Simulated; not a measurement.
# Ni2O2, LDA +U: a self-consistent calculation at fixed positions

Program: an electronic-structure code (development build), plane waves with its own PAW datasets. The cell is a known structure type with other elements put in, at an estimated volume. It was generated, and needn't be a real material.

## Input

Lengths are in Å, energies in eV and positions fractional. Keys for the starting density, mixing and convergence are left out.

```yaml
crystal:
  lattice:
    - [1.976482, 1.976482, 3.952964]
    - [-1.976482, 1.976482, 0.0]
    - [1.976482, 1.976482, 0.0]
  atoms:
    - { symbol: Ni, position: [0.0, 0.0, 0.0], spin: 2.0 }
    - { symbol: Ni, position: [0.5, 0.5, 0.0], spin: 2.0 }
    - { symbol: O, position: [0.0, 0.5, 0.5] }
    - { symbol: O, position: [0.5, 0.0, 0.5] }
kpoints:
  mp_grid: { grid: [5, 6, 8], shift: [0.0, 0.0, 0.0] }
magnetization:
  spin_polarized: true
scf:
  occupations: { method: fermi_dirac }
hamiltonian:
  pseudopotentials: { kind: paw }
  xc: lda
  hubbard:
    projectors: all-electron-ortho-atomic
    sites: [{ species: Ni, l: d, u_eff: 1.79 }]
basis:
  ecutwfc: 420
```

## Result

- Free energy: -12652.6751 eV per cell, -3163.1688 eV per atom (its zero depends on the PAW datasets)
- Energy extrapolated to zero smearing: -12652.6412 eV per cell
- Valence electrons: 48
- k-points at the start of the run: 84
- Spin: collinear
- Total spin moment of the cell: about 3.1 μB

Electrons near each atom are the smooth valence density's integral over a sphere (radii in Å: Ni 1.38, O 0.95). The spheres may overlap, only waves up to 11 Å⁻¹ are summed, and the values aren't ionic charges. The spin moments are the program's own, from other spheres that don't overlap.

| Atom | Electrons | Spin moment, μB |
|---|---|---|
| Ni 1 | 18.46 | 1.25 |
| Ni 2 | 18.46 | 1.25 |
| O 3 | 5.79 | 0.24 |
| O 4 | 5.79 | 0.24 |

Long-wave Fourier components of the smooth valence density, as its integral over the cell times exp(-iG·r), in electrons:

| h k l | d, Å | Re | Im |
|---|---|---|---|
| 0 0 1 | 2.282 | 16.2 | 0.00 |
| 2 0 1 | 2.282 | 16.2 | 0.00 |
| 1 1 0 | 2.282 | 16.2 | 0.00 |
| 1 -1 0 | 2.282 | 16.2 | 0.00 |
| 1 1 1 | 1.976 | 26.7 | 0.00 |
| 1 -1 1 | 1.976 | 26.7 | 0.00 |
| 2 0 0 | 1.976 | 26.7 | 0.00 |
| 2 0 2 | 1.398 | 17.4 | 0.00 |
| 3 -1 1 | 1.398 | 17.4 | 0.00 |
| 1 1 -1 | 1.398 | 17.4 | 0.00 |
| 3 1 1 | 1.398 | 17.4 | 0.00 |
| 0 2 0 | 1.398 | 17.4 | 0.00 |
| 1 -1 -1 | 1.398 | 17.4 | 0.00 |
| 3 -1 2 | 1.192 | 9.19 | 0.00 |

This state isn't known to be the ground state.
